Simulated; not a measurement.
# Tl4C4Ge, a composed functional: a self-consistent calculation at fixed positions

Program: an electronic-structure code (development build), plane waves with its own PAW datasets. The cell is a crystal's, with a point defect. It was generated, and needn't be a real material.

## Input

Lengths are in Å, energies in eV and positions fractional. Keys for the starting density, mixing and convergence are left out.

```yaml
crystal:
  lattice:
    - [8.19463, 4.027426, 0.08763]
    - [-0.117207, 8.289266, 0.107032]
    - [0.017057, 0.053516, 4.098484]
  atoms:
    - { symbol: Tl, position: [0.00254, 0.999765, 0.987232] }
    - { symbol: Tl, position: [0.01248, 0.489657, 0.984291] }
    - { symbol: Tl, position: [0.494809, 0.251935, 0.002678] }
    - { symbol: Tl, position: [0.491984, 0.745333, 0.980095] }
    - { symbol: C, position: [0.250403, 0.124252, 0.476605] }
    - { symbol: C, position: [0.253092, 0.637577, 0.474543] }
    - { symbol: C, position: [0.777416, 0.344605, 0.491951] }
    - { symbol: C, position: [0.746857, 0.884499, 0.534939] }
    - { symbol: Ge, position: [0.216106, 0.396553, 0.503263] }
kpoints:
  mp_grid: { grid: [2, 3, 5], shift: [0.5, 0.0, 0.0] }
magnetization:
  spin_polarized: false
scf:
  occupations: { method: cold, width: 0.0398 }
  lower_state_search: "off"
hamiltonian:
  pseudopotentials: { kind: paw }
  xc: { exchange: { b88: 0.38, rpw86: 0.62 }, correlation: pbesol }
basis:
  ecutwfc: 420
```

## Result

- Free energy: -51429.1174 eV per cell, -5714.3464 eV per atom (its zero depends on the PAW datasets)
- Energy extrapolated to zero smearing: -51429.1165 eV per cell
- Valence electrons: 82
- k-points at the start of the run: 15
- Spin: not polarised

Electrons near each atom are the smooth valence density's integral over a sphere (radii in Å: Tl 1.40, C 1.06, Ge 1.40). The spheres may overlap, only waves up to 11 Å⁻¹ are summed, and the values aren't ionic charges.

| Atom | Electrons |
|---|---|
| Tl 1 | 11.07 |
| Tl 2 | 11.25 |
| Tl 3 | 11.13 |
| Tl 4 | 11.06 |
| C 5 | 3.12 |
| C 6 | 3.12 |
| C 7 | 2.93 |
| C 8 | 2.93 |
| Ge 9 | 13.03 |

Long-wave Fourier components of the smooth valence density, as its integral over the cell times exp(-iG·r), in electrons:

| h k l | d, Å | Re | Im |
|---|---|---|---|
| 1 0 0 | 8.251 | 3.27 | -15.0 |
| 0 1 0 | 7.490 | -9.84 | -8.97 |
| 1 1 0 | 7.321 | -8.72 | 8.30 |
| 1 -1 0 | 4.644 | 4.25 | 12.6 |
| 2 1 0 | 4.523 | 4.77 | 10.1 |
| 1 2 0 | 4.142 | 35.3 | 0.94 |
| 2 0 0 | 4.125 | 13.9 | -3.81 |
| 0 0 1 | 4.097 | 12.8 | 2.37 |
| 0 2 0 | 3.745 | 1.75 | 10.8 |
| 1 0 1 | 3.683 | -3.57 | 9.73 |
| 2 2 0 | 3.660 | 2.20 | -12.4 |
| 1 0 -1 | 3.657 | -1.67 | 8.50 |
| 0 1 1 | 3.625 | 6.07 | 6.28 |
| 1 1 1 | 3.617 | 8.67 | -7.42 |

This state isn't known to be the ground state.
